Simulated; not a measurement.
# Ho2Sb2, PBE: a self-consistent calculation at fixed positions

Program: an electronic-structure code (development build), plane waves with its own PAW datasets. The cell is a known structure type with other elements put in, at an estimated volume. It was generated, and needn't be a real material.

## Input

Lengths are in Å, energies in eV and positions fractional. Keys for the starting density, mixing and convergence are left out.

```yaml
crystal:
  lattice:
    - [6.18817979, 3.09408989, 3.09408989]
    - [3.09408989, 6.18817979, 3.09408989]
    - [3.09408989, 3.09408989, 6.18817979]
  atoms:
    - { symbol: Ho, position: [0.0, 0.0, 0.0], spin: 4.0 }
    - { symbol: Ho, position: [0.5, 0.5, 0.5], spin: -4.0 }
    - { symbol: Sb, position: [0.25, 0.25, 0.25] }
    - { symbol: Sb, position: [0.75, 0.75, 0.75] }
kpoints:
  mp_grid: { grid: [5, 5, 5], shift: [0.0, 0.0, 0.0] }
magnetization:
  spin_polarized: true
scf:
  occupations: { method: fermi_dirac }
hamiltonian:
  pseudopotentials: { kind: paw }
  xc: pbe
basis:
  ecutwfc: 420
```

## Result

- Free energy: -35611.7668 eV per cell, -8902.9417 eV per atom (its zero depends on the PAW datasets)
- Energy extrapolated to zero smearing: -35611.6782 eV per cell
- Valence electrons: 72
- k-points at the start of the run: 63 (the crystal's symmetry wasn't imposed)
- Spin: collinear
- Total spin moment of the cell: about 0.0 μB

Electrons near each atom are the smooth valence density's integral over a sphere (radii in Å: Ho 1.40, Sb 1.40). The spheres may overlap, only waves up to 11 Å⁻¹ are summed, and the values aren't ionic charges. The spin moments are the program's own, from other spheres that don't overlap.

| Atom | Electrons | Spin moment, μB |
|---|---|---|
| Ho 1 | 18.83 | 3.65 |
| Ho 2 | 18.83 | -3.65 |
| Sb 3 | 13.30 | 0.00 |
| Sb 4 | 13.30 | 0.00 |

Long-wave Fourier components of the smooth valence density, as its integral over the cell times exp(-iG·r), in electrons:

| h k l | d, Å | Re | Im |
|---|---|---|---|
| 0 1 1 | 3.573 | 9.54 | 0.00 |
| 1 0 1 | 3.573 | 9.54 | 0.00 |
| 1 1 0 | 3.573 | 9.54 | 0.00 |
| 2 2 2 | 3.573 | 9.55 | 0.00 |
| 1 1 2 | 3.094 | 45.7 | 0.00 |
| 1 2 1 | 3.094 | 45.7 | 0.00 |
| 2 1 1 | 3.094 | 45.7 | 0.00 |
| 0 1 -1 | 2.188 | 33.6 | 0.00 |
| 1 -1 0 | 2.188 | 33.6 | 0.00 |
| 1 0 -1 | 2.188 | 33.6 | 0.00 |
| 2 3 3 | 2.188 | 33.6 | 0.00 |
| 3 3 2 | 2.188 | 33.6 | 0.00 |
| 3 2 3 | 2.188 | 33.6 | 0.00 |
| 0 2 0 | 1.866 | 6.59 | 0.00 |

This state isn't known to be the ground state. An open f shell has many self-consistent states, and a run often ends in a higher one.
